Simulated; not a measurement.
# Ta2Te8, a composed functional: a self-consistent calculation at fixed positions

Program: an electronic-structure code (development build), plane waves with its own PAW datasets. The cell is a known structure type with other elements put in, then strained and with its atoms displaced. It was generated, and needn't be a real material.

## Input

Lengths are in Å, energies in eV and positions fractional. Keys for the starting density, mixing and convergence are left out.

```yaml
crystal:
  lattice:
    - [6.562167, -0.020325, 0.08644]
    - [-0.020325, 6.582169, 0.086037]
    - [0.090936, 0.090511, 6.892162]
  atoms:
    - { symbol: Ta, position: [0.990227, 0.975302, 0.193548] }
    - { symbol: Ta, position: [0.056974, 0.014713, 0.749908] }
    - { symbol: Te, position: [0.141918, 0.291976, 0.008665] }
    - { symbol: Te, position: [0.706176, 0.130068, 0.044188] }
    - { symbol: Te, position: [0.845617, 0.658687, 0.015534] }
    - { symbol: Te, position: [0.337521, 0.852962, 0.990698] }
    - { symbol: Te, position: [0.827476, 0.339376, 0.515352] }
    - { symbol: Te, position: [0.316263, 0.184204, 0.489062] }
    - { symbol: Te, position: [0.140977, 0.641703, 0.492188] }
    - { symbol: Te, position: [0.673708, 0.881053, 0.495544] }
kpoints:
  mp_grid: { grid: [2, 2, 2], shift: [0, 0, 0] }
magnetization:
  spin_polarized: false
scf:
  occupations: { method: fermi_dirac }
hamiltonian:
  pseudopotentials: { kind: paw }
  xc:
    exchange: pbe
    correlation: pbe
    exx: { coeff: 0.424, omega: 0.123 }
basis:
  ecutwfc: 420
```

## Result

The hybrid ran on the mesh above. Its free energy and density were then corrected to a 3×3×3 mesh, by adding the change that a PBE run showed between the two meshes.

- Free energy: -75765.5627 eV per cell, -7576.5563 eV per atom (its zero depends on the PAW datasets)
- Valence electrons: 154
- k-points at the start of the run: 8
- Spin: not polarised

Electrons near each atom are the smooth valence density's integral over a sphere (radii in Å: Ta 1.40, Te 1.40). The spheres may overlap, only waves up to 11 Å⁻¹ are summed, and the values aren't ionic charges.

| Atom | Electrons |
|---|---|
| Ta 1 | 11.42 |
| Ta 2 | 11.03 |
| Te 3 | 14.25 |
| Te 4 | 14.29 |
| Te 5 | 14.11 |
| Te 6 | 14.16 |
| Te 7 | 14.00 |
| Te 8 | 14.08 |
| Te 9 | 14.04 |
| Te 10 | 14.01 |

Long-wave Fourier components of the smooth valence density, as its integral over the cell times exp(-iG·r), in electrons:

| h k l | d, Å | Re | Im |
|---|---|---|---|
| 0 0 1 | 6.889 | 3.40 | -5.20 |
| 0 1 0 | 6.580 | 28.2 | -4.31 |
| 1 0 0 | 6.560 | 30.2 | 0.17 |
| 0 1 1 | 4.822 | 10.0 | 2.60 |
| 1 0 1 | 4.815 | 11.9 | 0.77 |
| 0 1 -1 | 4.697 | 8.86 | 5.13 |
| 1 0 -1 | 4.689 | -0.69 | 0.61 |
| 1 -1 0 | 4.662 | -5.90 | 1.57 |
| 1 1 0 | 4.630 | -10.4 | -2.09 |
| 1 1 1 | 3.911 | 15.2 | -8.39 |
| 1 -1 1 | 3.861 | 7.25 | 1.04 |
| 1 -1 -1 | 3.860 | 2.76 | 0.25 |
| 1 1 -1 | 3.778 | -4.86 | -11.4 |
| 0 0 2 | 3.444 | 67.8 | -11.3 |

This state isn't known to be the ground state.
